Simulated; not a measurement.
# ScPb, a composed functional: a self-consistent calculation at fixed positions

Program: an electronic-structure code (development build), plane waves with its own PAW datasets. The cell is a known structure type with other elements put in, at an estimated volume, with no exact symmetry. It was generated, and needn't be a real material.

## Input

Lengths are in Å, energies in eV and positions fractional. Keys for the starting density, mixing and convergence are left out.

```yaml
crystal:
  lattice:
    - [3.68899534, -0.0059129, -0.02666844]
    - [-0.0059129, 3.71906796, 0.07502582]
    - [-0.02666844, 0.07502582, 3.65371961]
  atoms:
    - { symbol: Sc, position: [0.505015, 0.507513, 0.538722] }
    - { symbol: Pb, position: [0.003414, 0.03839, 0.952061] }
kpoints:
  mp_grid: { grid: [5, 5, 5], shift: [0.0, 0.0, 0.0] }
magnetization:
  spin_polarized: false
scf:
  occupations: { method: tetrahedron }
  lower_state_search: "off"
hamiltonian:
  pseudopotentials: { kind: paw }
  xc: { exchange: { b88: 0.73, pbe: 0.27 }, correlation: vwn5 }
basis:
  ecutwfc: 420
```

## Result

- Free energy: -14198.2809 eV per cell, -7099.1405 eV per atom (its zero depends on the PAW datasets)
- Valence electrons: 25
- k-points at the start of the run: 63
- Spin: not polarised

Electrons near each atom are the smooth valence density's integral over a sphere (radii in Å: Sc 1.40, Pb 1.40). The spheres may overlap, only waves up to 11 Å⁻¹ are summed, and the values aren't ionic charges.

| Atom | Electrons |
|---|---|
| Sc 1 | 9.50 |
| Pb 2 | 12.25 |

Long-wave Fourier components of the smooth valence density, as its integral over the cell times exp(-iG·r), in electrons:

| h k l | d, Å | Re | Im |
|---|---|---|---|
| 0 1 0 | 3.717 | 1.49 | -1.86 |
| 1 0 0 | 3.689 | 1.74 | 0.04 |
| 0 0 1 | 3.651 | 1.54 | 4.50 |
| 0 1 1 | 2.659 | 12.0 | -1.25 |
| 1 -1 0 | 2.622 | 11.8 | 1.48 |
| 1 1 0 | 2.615 | 11.7 | -2.09 |
| 1 0 -1 | 2.614 | 11.5 | -0.84 |
| 1 0 1 | 2.576 | 11.3 | 0.22 |
| 0 1 -1 | 2.553 | 10.6 | -2.10 |
| 1 -1 -1 | 2.170 | 0.39 | -1.56 |
| 1 1 1 | 2.144 | 0.43 | 1.61 |
| 1 1 -1 | 2.107 | -0.53 | -3.16 |
| 1 -1 1 | 2.091 | -0.40 | 3.22 |
| 0 2 0 | 1.858 | 6.93 | -2.04 |

This state isn't known to be the ground state.
